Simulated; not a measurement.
# OsHf2As6H4, r2SCAN: a self-consistent calculation at fixed positions

Program: an electronic-structure code (development build), plane waves with its own PAW datasets. The cell is a known structure type with other elements put in, at an estimated volume. It was generated, and needn't be a real material.

## Input

Lengths are in Å, energies in eV and positions fractional. Keys for the starting density, mixing and convergence are left out.

```yaml
crystal:
  lattice:
    - [0.0, 6.112953, 0.0]
    - [6.112953, 0.0, 0.0]
    - [3.056477, 3.056477, -5.153044]
  atoms:
    - { symbol: Os, position: [0.5, 0.5, 0.0] }
    - { symbol: Hf, position: [0.25, 0.75, 0.5] }
    - { symbol: Hf, position: [0.75, 0.25, 0.5] }
    - { symbol: As, position: [0.3147, 0.3147, 0.3706] }
    - { symbol: As, position: [0.6853, 0.6853, 0.6294] }
    - { symbol: As, position: [0.752, 0.752, 0.0] }
    - { symbol: As, position: [0.752, 0.248, 0.0] }
    - { symbol: As, position: [0.248, 0.248, 0.0] }
    - { symbol: As, position: [0.248, 0.752, 0.0] }
    - { symbol: H, position: [0.874797, 0.874797, 0.0] }
    - { symbol: H, position: [0.874797, 0.125203, 0.0] }
    - { symbol: H, position: [0.125203, 0.125203, 0.0] }
    - { symbol: H, position: [0.125203, 0.874797, 0.0] }
kpoints:
  mp_grid: { grid: [4, 4, 4], shift: [0.0, 0.0, 0.5] }
magnetization:
  spin_polarized: false
scf:
  occupations: { method: gaussian, width: 0.0548 }
  lower_state_search: "off"
hamiltonian:
  pseudopotentials: { kind: paw }
  xc: r2scan
basis:
  ecutwfc: 500
```

## Result

- Free energy: -72078.5490 eV per cell, -5544.5038 eV per atom (its zero depends on the PAW datasets)
- Energy extrapolated to zero smearing: -72078.5437 eV per cell
- Valence electrons: 162
- k-points at the start of the run: 11
- Spin: not polarised

Electrons near each atom are the smooth valence density's integral over a sphere (radii in Å: Os 1.40, Hf 1.40, As 1.40, H 0.66). The spheres may overlap, only waves up to 11 Å⁻¹ are summed, and the values aren't ionic charges.

| Atom | Electrons |
|---|---|
| Os 1 | 17.53 |
| Hf 2 | 23.56 |
| Hf 3 | 23.56 |
| As 4 | 15.24 |
| As 5 | 15.24 |
| As 6 | 15.06 |
| As 7 | 15.06 |
| As 8 | 15.06 |
| As 9 | 15.06 |
| H 10 | 1.41 |
| H 11 | 1.41 |
| H 12 | 1.41 |
| H 13 | 1.41 |

Long-wave Fourier components of the smooth valence density, as its integral over the cell times exp(-iG·r), in electrons:

| h k l | d, Å | Re | Im |
|---|---|---|---|
| 0 1 0 | 5.258 | -20.3 | 0.00 |
| 1 0 0 | 5.258 | -20.3 | 0.00 |
| 0 1 1 | 5.258 | -20.3 | 0.00 |
| 1 0 1 | 5.258 | -20.3 | 0.00 |
| 0 0 1 | 5.153 | 5.98 | 0.00 |
| 1 -1 0 | 4.322 | -3.62 | 0.00 |
| 1 1 1 | 4.322 | -3.62 | 0.00 |
| 1 1 0 | 3.312 | 33.3 | 0.00 |
| 1 -1 1 | 3.312 | 33.3 | 0.00 |
| 1 -1 -1 | 3.312 | 33.3 | 0.00 |
| 1 1 2 | 3.312 | 33.3 | 0.00 |
| 0 2 1 | 3.057 | 23.8 | 0.00 |
| 2 0 1 | 3.057 | 23.8 | 0.00 |
| 0 1 2 | 2.995 | 12.0 | 0.00 |

This state isn't known to be the ground state.
